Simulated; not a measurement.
# F6KAgCs, r2SCAN: a self-consistent calculation at fixed positions

Program: an electronic-structure code (development build), plane waves with its own PAW datasets. The cell is a crystal's, with a point defect. It was generated, and needn't be a real material.

## Input

Lengths are in Å, energies in eV and positions fractional. Keys for the starting density, mixing and convergence are left out.

```yaml
crystal:
  lattice:
    - [-0.029184, 4.64104, 4.716884]
    - [4.385864, 0.092332, 4.595368]
    - [4.568743, 4.702403, -0.090546]
  atoms:
    - { symbol: F, position: [0.773445, 0.223553, 0.220046] }
    - { symbol: F, position: [0.231661, 0.76866, 0.229231] }
    - { symbol: F, position: [0.233289, 0.779971, 0.768431] }
    - { symbol: F, position: [0.77395, 0.229808, 0.770305] }
    - { symbol: F, position: [0.234014, 0.2181, 0.773724] }
    - { symbol: F, position: [0.779285, 0.777023, 0.228589] }
    - { symbol: K, position: [0.509338, 0.514171, 0.48628] }
    - { symbol: Ag, position: [0.997269, 0.020509, 0.995131] }
    - { symbol: Cs, position: [0.255433, 0.254227, 0.248503] }
kpoints:
  mp_grid: { grid: [4, 4, 4], shift: [0.5, 0.0, 0.0] }
magnetization:
  spin_polarized: false
scf:
  occupations: { method: cold, width: 0.2695 }
  lower_state_search: "off"
hamiltonian:
  pseudopotentials: { kind: paw }
  xc: r2scan
total_charge: -1
basis:
  ecutwfc: 500
```

## Result

- Free energy: -19689.4601 eV per cell, -2187.7178 eV per atom (its zero depends on the PAW datasets)
- Energy extrapolated to zero smearing: -19689.4132 eV per cell
- Valence electrons: 80
- k-points at the start of the run: 32
- Spin: not polarised

Electrons near each atom are the smooth valence density's integral over a sphere (radii in Å: F 0.96, K 1.40, Ag 1.40, Cs 1.40). The spheres may overlap, only waves up to 11 Å⁻¹ are summed, and the values aren't ionic charges.

| Atom | Electrons |
|---|---|
| F 1 | 6.72 |
| F 2 | 6.69 |
| F 3 | 6.68 |
| F 4 | 6.69 |
| F 5 | 6.69 |
| F 6 | 6.68 |
| K 7 | 7.92 |
| Ag 8 | 18.23 |
| Cs 9 | 6.70 |

Long-wave Fourier components of the smooth valence density, as its integral over the cell times exp(-iG·r), in electrons:

| h k l | d, Å | Re | Im |
|---|---|---|---|
| 0 0 1 | 5.447 | 14.7 | -6.16 |
| 1 0 0 | 5.346 | 14.1 | -5.51 |
| 1 1 1 | 5.304 | 16.2 | 5.07 |
| 0 1 0 | 5.161 | 15.0 | -7.22 |
| 1 1 0 | 4.697 | 30.2 | -2.64 |
| 1 0 1 | 4.623 | 30.0 | 0.81 |
| 0 1 1 | 4.486 | 30.2 | -1.54 |
| 1 0 -1 | 3.322 | 11.6 | -0.33 |
| 2 1 1 | 3.308 | 11.5 | -0.84 |
| 0 1 -1 | 3.282 | 11.2 | -4.00 |
| 1 1 2 | 3.276 | 11.7 | -1.47 |
| 1 2 1 | 3.172 | 11.4 | -3.54 |
| 1 -1 0 | 3.167 | 10.9 | 1.72 |
| 1 1 -1 | 2.857 | 4.45 | -3.29 |

This state isn't known to be the ground state.
